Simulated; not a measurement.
# MoNi4Te2Au2Na2, a composed functional: a self-consistent calculation at fixed positions

Program: an electronic-structure code (development build), plane waves with its own PAW datasets. The cell is a stack of two films. It was generated, and needn't be a real material.

## Input

Lengths are in Å, energies in eV and positions fractional. Keys for the starting density, mixing and convergence are left out.

```yaml
crystal:
  lattice:
    - [4.643703, -0.067473, -0.05029]
    - [-1.976629, 3.692467, -0.014716]
    - [-0.152453, -0.134148, 13.697194]
  atoms:
    - { symbol: Mo, position: [0.116473, 0.767466, 0.247141] }
    - { symbol: Ni, position: [0.619212, 0.943693, 0.192554] }
    - { symbol: Ni, position: [0.880162, 0.631395, 0.080186] }
    - { symbol: Ni, position: [0.460744, 0.914718, 0.041832] }
    - { symbol: Ni, position: [0.3137, 0.393227, 0.14156] }
    - { symbol: Te, position: [0.182205, 0.428443, 0.693676] }
    - { symbol: Te, position: [0.533286, 0.019879, 0.362185] }
    - { symbol: Au, position: [0.261275, 0.433018, 0.337803] }
    - { symbol: Au, position: [0.548999, 0.081889, 0.708249] }
    - { symbol: Na, position: [0.917834, 0.764603, 0.880001] }
    - { symbol: Na, position: [0.886297, 0.769005, 0.544257] }
kpoints:
  mp_grid: { grid: [5, 5, 2], shift: [0.0, 0.0, 0.0] }
magnetization:
  spin_polarized: false
scf:
  occupations: { method: gaussian, width: 0.1188 }
  lower_state_search: "off"
hamiltonian:
  pseudopotentials: { kind: paw }
  xc: { exchange: r2scan, correlation: pbe }
basis:
  ecutwfc: 500
```

## Result

- Free energy: -71625.7822 eV per cell, -6511.4347 eV per atom (its zero depends on the PAW datasets)
- Energy extrapolated to zero smearing: -71625.7449 eV per cell
- Valence electrons: 174
- k-points at the start of the run: 26
- Spin: not polarised

Electrons near each atom are the smooth valence density's integral over a sphere (radii in Å: Mo 1.40, Ni 1.38, Te 1.40, Au 1.40, Na 1.40). The spheres may overlap, only waves up to 11 Å⁻¹ are summed, and the values aren't ionic charges.

| Atom | Electrons |
|---|---|
| Mo 1 | 13.46 |
| Ni 2 | 18.33 |
| Ni 3 | 17.50 |
| Ni 4 | 17.51 |
| Ni 5 | 17.75 |
| Te 6 | 14.37 |
| Te 7 | 15.02 |
| Au 8 | 18.75 |
| Au 9 | 18.07 |
| Na 10 | 8.18 |
| Na 11 | 8.18 |

Long-wave Fourier components of the smooth valence density, as its integral over the cell times exp(-iG·r), in electrons:

| h k l | d, Å | Re | Im |
|---|---|---|---|
| 0 0 1 | 13.693 | 18.4 | -43.8 |
| 0 0 2 | 6.846 | -32.9 | -35.9 |
| 0 0 3 | 4.564 | 21.0 | -29.3 |
| 1 0 0 | 4.061 | -22.9 | -13.5 |
| 1 0 -1 | 3.924 | 9.01 | -6.27 |
| 1 0 1 | 3.863 | -15.0 | 19.4 |
| 1 -1 0 | 3.780 | -21.8 | 13.1 |
| 0 1 0 | 3.663 | 7.92 | 19.3 |
| 1 -1 -1 | 3.650 | -15.8 | -9.17 |
| 1 -1 1 | 3.638 | 10.1 | -9.81 |
| 0 1 -1 | 3.556 | -11.6 | 16.7 |
| 1 0 -2 | 3.538 | 6.57 | 11.1 |
| 0 1 1 | 3.521 | 12.7 | 19.9 |
| 1 0 2 | 3.450 | 14.7 | 23.2 |

This state isn't known to be the ground state.
